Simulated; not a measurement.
# Gd2CuO4, PBEsol +U: a self-consistent calculation at fixed positions

Program: an electronic-structure code (development build), plane waves with its own PAW datasets. The cell is strained, with displaced atoms. It was generated, and needn't be a real material.

## Input

Lengths are in Å, energies in eV and positions fractional. Keys for the starting density, mixing and convergence are left out.

```yaml
crystal:
  lattice:
    - [0.024178, 3.870455, -0.029544]
    - [3.879205, 0.024178, 0.011564]
    - [1.934152, 1.992126, -5.874163]
  atoms:
    - { symbol: Gd, position: [0.387111, 0.308446, 0.288967], spin: 7.0 }
    - { symbol: Gd, position: [0.635794, 0.682753, 0.713741], spin: 7.0 }
    - { symbol: Cu, position: [0.027124, 0.048963, 0.946893], spin: 1.0 }
    - { symbol: O, position: [0.72688, 0.297032, 0.475515] }
    - { symbol: O, position: [0.225008, 0.823631, 0.511941] }
    - { symbol: O, position: [0.48092, 0.999238, 0.02514] }
    - { symbol: O, position: [0.982115, 0.497994, 0.037031] }
kpoints:
  mp_grid: { grid: [5, 5, 3], shift: [0.0, 0.5, 0.0] }
magnetization:
  spin_polarized: true
scf:
  occupations: { method: fermi_dirac }
hamiltonian:
  pseudopotentials: { kind: paw }
  xc: pbesol
  hubbard:
    projectors: all-electron-ortho-atomic
    sites:
      - { species: Cu, l: d, u_eff: 4.97 }
      - { species: Gd, l: f, u_eff: 6.38 }
      - { species: O, l: p, u_eff: 4.72 }
    double_counting: amf
basis:
  ecutwfc: 420
```

## Result

- Free energy: -27304.6293 eV per cell, -3900.6613 eV per atom (its zero depends on the PAW datasets)
- Energy extrapolated to zero smearing: -27304.6240 eV per cell
- Valence electrons: 79
- k-points at the start of the run: 38
- Spin: collinear
- Total spin moment of the cell: about 1.0 μB

Electrons near each atom are the smooth valence density's integral over a sphere (radii in Å: Gd 1.40, Cu 1.40, O 0.95). The spheres may overlap, only waves up to 11 Å⁻¹ are summed, and the values aren't ionic charges. The spin moments are the program's own, from other spheres that don't overlap.

| Atom | Electrons | Spin moment, μB |
|---|---|---|
| Gd 1 | 16.26 | 0.93 |
| Gd 2 | 15.80 | 0.96 |
| Cu 3 | 18.86 | -0.66 |
| O 4 | 5.72 | 0.00 |
| O 5 | 5.78 | 0.01 |
| O 6 | 5.67 | -0.12 |
| O 7 | 5.66 | -0.14 |

Long-wave Fourier components of the smooth valence density, as its integral over the cell times exp(-iG·r), in electrons:

| h k l | d, Å | Re | Im |
|---|---|---|---|
| 0 0 1 | 5.865 | 9.10 | 3.07 |
| 1 0 1 | 3.692 | 3.81 | 3.39 |
| 0 1 0 | 3.689 | 6.20 | -5.42 |
| 0 1 1 | 3.676 | -5.92 | 1.12 |
| 1 0 0 | 3.658 | -1.80 | -1.50 |
| 0 0 2 | 2.932 | 9.83 | 6.45 |
| 1 0 2 | 2.772 | 28.6 | 3.98 |
| 0 1 -1 | 2.762 | 30.5 | -8.11 |
| 1 1 1 | 2.757 | 16.0 | -0.82 |
| 0 1 2 | 2.745 | 30.4 | 4.82 |
| 1 0 -1 | 2.730 | 27.2 | -7.57 |
| 1 -1 0 | 2.723 | 15.6 | -5.09 |
| 1 1 2 | 2.501 | 11.4 | 3.45 |
| 1 1 0 | 2.489 | 5.04 | -8.45 |

This state isn't known to be the ground state.
